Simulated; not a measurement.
# SrCd2Sb2, PBE: a self-consistent calculation at fixed positions

Program: an electronic-structure code (development build), plane waves with its own PAW datasets. The cell matches entry 7221362 of the Crystallography Open Database, at 1.028 times its volume per atom.

## Input

Lengths are in Å, energies in eV and positions fractional. Keys for the starting density, mixing and convergence are left out.

```yaml
crystal:
  lattice:
    - [2.376175, 4.115652, 0.0]
    - [-2.376175, 4.115652, 0.0]
    - [0.0, 0.0, 7.894008]
  atoms:
    - { symbol: Sr, position: [0.0, 0.0, 0.0] }
    - { symbol: Cd, position: [0.3333, 0.3334, 0.6308] }
    - { symbol: Cd, position: [0.6667, 0.6666, 0.3692] }
    - { symbol: Sb, position: [0.3333, 0.3334, 0.2508] }
    - { symbol: Sb, position: [0.6667, 0.6666, 0.7492] }
kpoints:
  mp_grid: { grid: [5, 5, 3], shift: [0.0, 0.0, 0.0] }
magnetization:
  spin_polarized: false
scf:
  occupations: { method: fermi_dirac }
  lower_state_search: "off"
hamiltonian:
  pseudopotentials: { kind: paw }
  xc: pbe
basis:
  ecutwfc: 420
```

## Result

- Free energy: -33024.6624 eV per cell, -6604.9325 eV per atom (its zero depends on the PAW datasets)
- Energy extrapolated to zero smearing: -33024.6569 eV per cell
- Valence electrons: 80
- k-points at the start of the run: 24
- Spin: not polarised

Electrons near each atom are the smooth valence density's integral over a sphere (radii in Å: Sr 1.40, Cd 1.40, Sb 1.40). The spheres may overlap, only waves up to 11 Å⁻¹ are summed, and the values aren't ionic charges.

| Atom | Electrons |
|---|---|
| Sr 1 | 8.00 |
| Cd 2 | 18.70 |
| Cd 3 | 18.70 |
| Sb 4 | 13.20 |
| Sb 5 | 13.20 |

Long-wave Fourier components of the smooth valence density, as its integral over the cell times exp(-iG·r), in electrons:

| h k l | d, Å | Re | Im |
|---|---|---|---|
| 0 0 1 | 7.894 | -17.0 | 0.00 |
| 0 1 0 | 4.116 | -20.8 | 0.00 |
| 1 0 0 | 4.116 | -20.8 | 0.00 |
| 1 1 0 | 4.116 | -20.8 | 0.00 |
| 0 0 2 | 3.947 | -17.9 | 0.00 |
| 0 1 1 | 3.649 | 17.1 | 0.00 |
| 0 1 -1 | 3.649 | 14.7 | 0.00 |
| 1 0 1 | 3.649 | 17.1 | 0.00 |
| 1 0 -1 | 3.649 | 14.6 | 0.00 |
| 1 1 1 | 3.649 | 14.6 | 0.00 |
| 1 1 -1 | 3.649 | 17.1 | 0.00 |
| 0 1 2 | 2.849 | -8.48 | 0.00 |
| 0 1 -2 | 2.849 | 36.1 | 0.00 |
| 1 0 2 | 2.849 | -8.50 | 0.00 |

This state isn't known to be the ground state.
